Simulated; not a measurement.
# Pd4As4S4, r2SCAN with spin-orbit coupling: a self-consistent calculation at fixed positions

Program: an electronic-structure code (development build), plane waves with its own PAW datasets. The cell is strained, with displaced atoms. It was generated, and needn't be a real material.

## Input

Lengths are in Å, energies in eV and positions fractional. Keys for the starting density, mixing and convergence are left out.

```yaml
crystal:
  lattice:
    - [5.987321, 0.06816, -0.067252]
    - [0.06816, 5.805078, 0.016467]
    - [-0.067252, 0.016467, 6.039583]
  atoms:
    - { symbol: Pd, position: [0.956843, 0.009603, 0.009647] }
    - { symbol: Pd, position: [0.50596, 0.001199, 0.478274] }
    - { symbol: Pd, position: [0.496745, 0.50295, 0.024487] }
    - { symbol: Pd, position: [0.040261, 0.482, 0.488415] }
    - { symbol: As, position: [0.627989, 0.603945, 0.62259] }
    - { symbol: As, position: [0.856666, 0.456275, 0.087613] }
    - { symbol: As, position: [0.130783, 0.852575, 0.398082] }
    - { symbol: As, position: [0.362606, 0.048902, 0.856801] }
    - { symbol: S, position: [0.326517, 0.384562, 0.393149] }
    - { symbol: S, position: [0.096529, 0.561981, 0.915108] }
    - { symbol: S, position: [0.928732, 0.091757, 0.647108] }
    - { symbol: S, position: [0.638262, 0.877368, 0.170238] }
kpoints:
  mp_grid: { grid: [3, 3, 3], shift: [0.5, 0.0, 0.0] }
magnetization:
  noncollinear: true
  spin_orbit: true
scf:
  occupations: { method: fermi_dirac }
hamiltonian:
  pseudopotentials: { kind: paw_fr }
  xc: r2scan
basis:
  ecutwfc: 500
```

## Result

- Free energy: -50980.5208 eV per cell, -4248.3767 eV per atom (its zero depends on the PAW datasets)
- Energy extrapolated to zero smearing: -50980.4364 eV per cell
- Valence electrons: 156
- k-points at the start of the run: 14
- Spin: spinor wavefunctions, with every site's spin moment under 0.01 μB

Electrons near each atom are the smooth valence density's integral over a sphere (radii in Å: Pd 1.40, As 1.40, S 1.32). The spheres may overlap, only waves up to 11 Å⁻¹ are summed, and the values aren't ionic charges.

| Atom | Electrons |
|---|---|
| Pd 1 | 17.52 |
| Pd 2 | 17.65 |
| Pd 3 | 17.52 |
| Pd 4 | 18.03 |
| As 5 | 13.88 |
| As 6 | 14.84 |
| As 7 | 14.19 |
| As 8 | 13.85 |
| S 9 | 6.07 |
| S 10 | 5.82 |
| S 11 | 5.45 |
| S 12 | 5.60 |

Long-wave Fourier components of the smooth valence density, as its integral over the cell times exp(-iG·r), in electrons:

| h k l | d, Å | Re | Im |
|---|---|---|---|
| 0 0 1 | 6.038 | -0.77 | -2.94 |
| 1 0 0 | 5.985 | 1.31 | -0.53 |
| 0 1 0 | 5.804 | -3.13 | 7.73 |
| 1 0 -1 | 4.299 | 0.74 | 21.6 |
| 1 1 0 | 4.216 | -4.69 | -15.3 |
| 1 0 1 | 4.204 | 2.80 | 0.39 |
| 0 1 1 | 4.197 | 0.34 | -6.35 |
| 0 1 -1 | 4.172 | -6.30 | -15.5 |
| 1 -1 0 | 4.119 | -2.32 | -11.4 |
| 1 1 -1 | 3.475 | 18.6 | 1.15 |
| 1 1 1 | 3.438 | 36.2 | -10.4 |
| 1 -1 -1 | 3.434 | 26.2 | -10.2 |
| 1 -1 1 | 3.372 | 27.8 | 4.88 |
| 0 0 2 | 3.019 | 50.8 | 0.42 |

This state isn't known to be the ground state.
